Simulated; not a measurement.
# Ge2YbRu2, PBE: a self-consistent calculation at fixed positions

Program: an electronic-structure code (development build), plane waves with its own PAW datasets. The cell is a known structure type with other elements put in, then strained and with its atoms displaced. It was generated, and needn't be a real material.

## Input

Lengths are in Å, energies in eV and positions fractional. Keys for the starting density, mixing and convergence are left out.

```yaml
crystal:
  lattice:
    - [-0.001161, 4.067807, 0.017388]
    - [4.084911, -0.001161, -0.00639]
    - [2.049792, 2.011781, -5.116832]
  atoms:
    - { symbol: Ge, position: [0.406332, 0.372776, 0.26713] }
    - { symbol: Ge, position: [0.655163, 0.649341, 0.749038] }
    - { symbol: Yb, position: [0.009735, 0.942782, 0.001475] }
    - { symbol: Ru, position: [0.732133, 0.242741, 0.488182] }
    - { symbol: Ru, position: [0.22182, 0.774434, 0.505103] }
kpoints:
  mp_grid: { grid: [5, 5, 4], shift: [0.5, 0.5, 0.0] }
magnetization:
  spin_polarized: false
scf:
  occupations: { method: fermi_dirac, width: 0.0362 }
  lower_state_search: "off"
hamiltonian:
  pseudopotentials: { kind: paw }
  xc: pbe
basis:
  ecutwfc: 420
```

## Result

- Free energy: -34143.2912 eV per cell, -6828.6582 eV per atom (its zero depends on the PAW datasets)
- Energy extrapolated to zero smearing: -34143.2802 eV per cell
- Valence electrons: 84
- k-points at the start of the run: 51
- Spin: not polarised

Electrons near each atom are the smooth valence density's integral over a sphere (radii in Å: Ge 1.40, Yb 1.40, Ru 1.40). The spheres may overlap, only waves up to 11 Å⁻¹ are summed, and the values aren't ionic charges.

| Atom | Electrons |
|---|---|
| Ge 1 | 13.95 |
| Ge 2 | 13.70 |
| Yb 3 | 22.05 |
| Ru 4 | 15.64 |
| Ru 5 | 15.55 |

Long-wave Fourier components of the smooth valence density, as its integral over the cell times exp(-iG·r), in electrons:

| h k l | d, Å | Re | Im |
|---|---|---|---|
| 0 0 1 | 5.122 | -7.51 | -0.69 |
| 0 1 1 | 3.798 | -1.86 | 8.42 |
| 1 0 0 | 3.792 | 4.09 | 1.94 |
| 0 1 0 | 3.790 | 5.61 | 7.40 |
| 1 0 1 | 3.770 | 4.96 | 2.24 |
| 1 -1 0 | 2.883 | 15.2 | -12.6 |
| 1 1 1 | 2.882 | 14.9 | -3.39 |
| 1 0 -1 | 2.626 | 26.7 | -2.86 |
| 0 1 2 | 2.624 | 30.5 | 2.79 |
| 0 1 -1 | 2.616 | 27.4 | 5.22 |
| 1 0 2 | 2.604 | 27.0 | -5.49 |
| 0 0 2 | 2.561 | 13.5 | 2.20 |
| 1 -1 -1 | 2.521 | 29.5 | -3.04 |
| 1 1 0 | 2.515 | 28.5 | 6.15 |

This state isn't known to be the ground state.
